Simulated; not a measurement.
# Bi4F12, a composed functional: a self-consistent calculation at fixed positions

Program: an electronic-structure code (development build), plane waves with its own PAW datasets. The cell is strained, with displaced atoms. It was generated, and needn't be a real material.

## Input

Lengths are in Å, energies in eV and positions fractional. Keys for the starting density, mixing and convergence are left out.

```yaml
crystal:
  lattice:
    - [6.621994, 0.122032, 0.079638]
    - [0.130474, 6.982364, -0.073288]
    - [0.058762, -0.050577, 4.768612]
  atoms:
    - { symbol: Bi, position: [0.358063, 0.224338, 0.051691] }
    - { symbol: Bi, position: [0.163887, 0.761879, 0.51966] }
    - { symbol: Bi, position: [0.826483, 0.280939, 0.454892] }
    - { symbol: Bi, position: [0.634107, 0.714752, 0.935125] }
    - { symbol: F, position: [0.161547, 0.033463, 0.395373] }
    - { symbol: F, position: [0.327925, 0.936109, 0.867921] }
    - { symbol: F, position: [0.659546, 0.474972, 0.156343] }
    - { symbol: F, position: [0.824218, 0.568981, 0.656296] }
    - { symbol: F, position: [0.837566, 0.94221, 0.667283] }
    - { symbol: F, position: [0.636324, 0.053978, 0.136806] }
    - { symbol: F, position: [0.31941, 0.561368, 0.826623] }
    - { symbol: F, position: [0.16391, 0.460176, 0.345398] }
    - { symbol: F, position: [0.529122, 0.238859, 0.59268] }
    - { symbol: F, position: [0.964134, 0.76772, 0.127527] }
    - { symbol: F, position: [0.017502, 0.255712, 0.875834] }
    - { symbol: F, position: [0.440884, 0.761659, 0.376557] }
kpoints:
  mp_grid: { grid: [3, 3, 4], shift: [0.5, 0.5, 0.0] }
magnetization:
  spin_polarized: false
scf:
  occupations: { method: fermi_dirac }
  lower_state_search: "off"
hamiltonian:
  pseudopotentials: { kind: paw }
  xc: { exchange: rpbe, correlation: lyp }
basis:
  ecutwfc: 420
```

## Result

- Free energy: -59324.2211 eV per cell, -3707.7638 eV per atom (its zero depends on the PAW datasets)
- Energy extrapolated to zero smearing: -59324.2211 eV per cell
- Valence electrons: 144
- k-points at the start of the run: 19
- Spin: not polarised

Electrons near each atom are the smooth valence density's integral over a sphere (radii in Å: Bi 1.40, F 0.96). The spheres may overlap, only waves up to 11 Å⁻¹ are summed, and the values aren't ionic charges.

| Atom | Electrons |
|---|---|
| Bi 1 | 12.46 |
| Bi 2 | 12.98 |
| Bi 3 | 12.52 |
| Bi 4 | 12.73 |
| F 5 | 6.78 |
| F 6 | 6.75 |
| F 7 | 6.81 |
| F 8 | 6.80 |
| F 9 | 6.70 |
| F 10 | 6.72 |
| F 11 | 6.72 |
| F 12 | 6.73 |
| F 13 | 6.74 |
| F 14 | 6.70 |
| F 15 | 6.68 |
| F 16 | 6.82 |

Long-wave Fourier components of the smooth valence density, as its integral over the cell times exp(-iG·r), in electrons:

| h k l | d, Å | Re | Im |
|---|---|---|---|
| 0 1 0 | 6.978 | -0.75 | 4.23 |
| 1 0 0 | 6.617 | -3.81 | -1.60 |
| 1 1 0 | 4.894 | 3.22 | -4.91 |
| 0 0 1 | 4.767 | -2.22 | 0.08 |
| 1 -1 0 | 4.714 | -4.49 | -7.10 |
| 0 1 -1 | 3.977 | 7.39 | -0.06 |
| 1 0 1 | 3.914 | -20.8 | 3.05 |
| 0 1 1 | 3.897 | -5.96 | -0.09 |
| 1 0 -1 | 3.823 | -15.7 | 0.48 |
| 0 2 0 | 3.489 | -19.5 | -1.98 |
| 1 1 1 | 3.420 | -21.3 | -2.09 |
| 1 1 -1 | 3.409 | -26.5 | -1.61 |
| 1 -1 1 | 3.408 | 18.2 | 6.58 |
| 2 0 0 | 3.308 | -12.5 | 0.17 |

This state isn't known to be the ground state.
